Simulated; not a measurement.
# Mn6Ge6Zr, a composed functional: a self-consistent calculation at fixed positions

Program: an electronic-structure code (development build), plane waves with its own PAW datasets. The cell is strained, with displaced atoms. It was generated, and needn't be a real material.

## Input

Lengths are in Å, energies in eV and positions fractional. Keys for the starting density, mixing and convergence are left out.

```yaml
crystal:
  lattice:
    - [2.577713, 4.428965, -0.050918]
    - [-2.499106, 4.383581, -0.059403]
    - [0.013372, -0.100384, 7.998805]
  atoms:
    - { symbol: Mn, position: [0.524269, 0.516883, 0.245344] }
    - { symbol: Mn, position: [0.491853, 0.982206, 0.240262] }
    - { symbol: Mn, position: [0.015521, 0.501669, 0.232483] }
    - { symbol: Mn, position: [0.98347, 0.52223, 0.734388] }
    - { symbol: Mn, position: [0.523891, 0.991553, 0.741529] }
    - { symbol: Mn, position: [0.515743, 0.505151, 0.745911] }
    - { symbol: Ge, position: [0.335254, 0.352441, 0.502997] }
    - { symbol: Ge, position: [0.643803, 0.686936, 0.504882] }
    - { symbol: Zr, position: [0.98751, 0.012262, 0.486629] }
    - { symbol: Ge, position: [0.017462, 0.993224, 0.173118] }
    - { symbol: Ge, position: [0.995055, 0.055985, 0.846615] }
    - { symbol: Ge, position: [0.346446, 0.296473, 0.99993] }
    - { symbol: Ge, position: [0.701912, 0.641436, 0.000555] }
kpoints:
  mp_grid: { grid: [4, 4, 3], shift: [0.0, 0.5, 0.0] }
magnetization:
  spin_polarized: false
scf:
  occupations: { method: gaussian, width: 0.0322 }
  lower_state_search: "off"
hamiltonian:
  pseudopotentials: { kind: paw }
  xc: { exchange: r2scan, correlation: pbesol }
basis:
  ecutwfc: 500
```

## Result

- Free energy: -53495.5821 eV per cell, -4115.0448 eV per atom (its zero depends on the PAW datasets)
- Energy extrapolated to zero smearing: -53495.5755 eV per cell
- Valence electrons: 186
- k-points at the start of the run: 24
- Spin: not polarised

Electrons near each atom are the smooth valence density's integral over a sphere (radii in Å: Mn 1.40, Ge 1.40, Zr 1.40). The spheres may overlap, only waves up to 11 Å⁻¹ are summed, and the values aren't ionic charges.

| Atom | Electrons |
|---|---|
| Mn 1 | 15.08 |
| Mn 2 | 15.12 |
| Mn 3 | 15.08 |
| Mn 4 | 15.05 |
| Mn 5 | 15.09 |
| Mn 6 | 15.03 |
| Ge 7 | 13.42 |
| Ge 8 | 13.58 |
| Zr 9 | 10.05 |
| Ge 10 | 13.36 |
| Ge 11 | 13.14 |
| Ge 12 | 13.27 |
| Ge 13 | 13.42 |

Long-wave Fourier components of the smooth valence density, as the integral over the cell of the density times exp(-iG·r), in electrons:

| h k l | d, Å | Re | Im |
|---|---|---|---|
| 0 0 1 | 7.997 | 3.30 | -1.11 |
| 1 0 0 | 4.433 | -16.5 | 4.91 |
| 1 1 0 | 4.405 | -18.0 | -8.28 |
| 0 1 0 | 4.364 | -16.2 | 0.91 |
| 0 0 2 | 3.998 | -29.9 | -7.75 |
| 1 1 -1 | 3.900 | 1.37 | -1.69 |
| 1 0 -1 | 3.893 | 12.2 | 2.54 |
| 1 0 1 | 3.862 | 1.21 | -0.65 |
| 0 1 -1 | 3.857 | 0.71 | -2.70 |
| 1 1 1 | 3.818 | -1.51 | -5.42 |
| 0 1 1 | 3.806 | 7.53 | -6.72 |
| 1 1 -2 | 2.998 | -4.20 | -2.98 |
| 1 0 -2 | 2.983 | -0.69 | -4.13 |
| 0 1 -2 | 2.971 | -5.37 | -9.88 |

This state isn't known to be the ground state. Spin polarisation was switched off, and a magnetic state may lie much lower.
